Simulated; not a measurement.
# Hg8I4O4, PBE: a self-consistent calculation at fixed positions

Program: an electronic-structure code (development build), plane waves with its own PAW datasets. The cell is a slab in vacuum. It was generated, and needn't be a real material.

## Input

Lengths are in Å, energies in eV and positions fractional. Keys for the starting density, mixing and convergence are left out.

```yaml
crystal:
  lattice:
    - [6.786404, 0.0, 0.0]
    - [-0.007297, -7.077668, 0.0]
    - [0.0, 0.0, 20.40301]
  atoms:
    - { symbol: Hg, position: [0.191329, 0.67698, 0.071653] }
    - { symbol: Hg, position: [0.152466, 0.711014, 0.200525] }
    - { symbol: Hg, position: [0.64399, 0.999599, 0.183404] }
    - { symbol: Hg, position: [0.628359, 0.995746, 0.076574] }
    - { symbol: Hg, position: [0.022512, 0.951804, 0.34684] }
    - { symbol: Hg, position: [0.069245, 0.445571, 0.348283] }
    - { symbol: Hg, position: [0.555156, 0.317683, 0.356019] }
    - { symbol: Hg, position: [0.491363, 0.732355, 0.360129] }
    - { symbol: I, position: [0.186516, 0.163071, 0.234179] }
    - { symbol: I, position: [0.132484, 0.186847, 0.050572] }
    - { symbol: I, position: [0.611054, 0.526151, 0.030045] }
    - { symbol: I, position: [0.633051, 0.50037, 0.224329] }
    - { symbol: O, position: [0.867714, 0.208741, 0.407669] }
    - { symbol: O, position: [0.165898, 0.71758, 0.301885] }
    - { symbol: O, position: [0.667175, 0.980534, 0.303202] }
    - { symbol: O, position: [0.446446, 0.484817, 0.394927] }
kpoints:
  mp_grid: { grid: [3, 3, 1], shift: [0.0, 0.5, 0.0] }
magnetization:
  spin_polarized: false
scf:
  occupations: { method: fermi_dirac }
  lower_state_search: "off"
hamiltonian:
  pseudopotentials: { kind: paw }
  xc: pbe
basis:
  ecutwfc: 420
```

## Result

- Free energy: -142812.7699 eV per cell, -8925.7981 eV per atom (its zero depends on the PAW datasets)
- Energy extrapolated to zero smearing: -142812.7202 eV per cell
- Valence electrons: 252
- k-points at the start of the run: 5
- Spin: not polarised

Electrons near each atom are the smooth valence density's integral over a sphere (radii in Å: Hg 1.40, I 1.40, O 0.95). The spheres may overlap, only waves up to 11 Å⁻¹ are summed, and the values aren't ionic charges.

| Atom | Electrons |
|---|---|
| Hg 1 | 18.43 |
| Hg 2 | 18.57 |
| Hg 3 | 18.79 |
| Hg 4 | 18.79 |
| Hg 5 | 18.45 |
| Hg 6 | 18.39 |
| Hg 7 | 19.51 |
| Hg 8 | 18.66 |
| I 9 | 15.05 |
| I 10 | 15.00 |
| I 11 | 14.99 |
| I 12 | 15.06 |
| O 13 | 5.32 |
| O 14 | 5.57 |
| O 15 | 5.36 |
| O 16 | 6.11 |

Long-wave Fourier components of the smooth valence density, as its integral over the cell times exp(-iG·r), in electrons:

| h k l | d, Å | Re | Im |
|---|---|---|---|
| 0 0 1 | 20.403 | 25.1 | -177 |
| 0 0 2 | 10.201 | -35.0 | 11.6 |
| 0 1 0 | 7.078 | -1.73 | 10.5 |
| 0 0 3 | 6.801 | 64.0 | -41.9 |
| 1 0 0 | 6.786 | -14.6 | -11.1 |
| 0 1 1 | 6.687 | 21.4 | 6.87 |
| 0 1 -1 | 6.687 | 1.42 | 13.9 |
| 1 0 1 | 6.439 | -15.6 | 4.16 |
| 1 0 -1 | 6.439 | 3.73 | -9.23 |
| 0 1 2 | 5.815 | 5.62 | -30.4 |
| 0 1 -2 | 5.815 | -21.9 | 16.6 |
| 1 0 2 | 5.650 | -6.90 | 9.35 |
| 1 0 -2 | 5.650 | -5.91 | 1.81 |
| 0 0 4 | 5.101 | -29.6 | -47.5 |

This state isn't known to be the ground state.
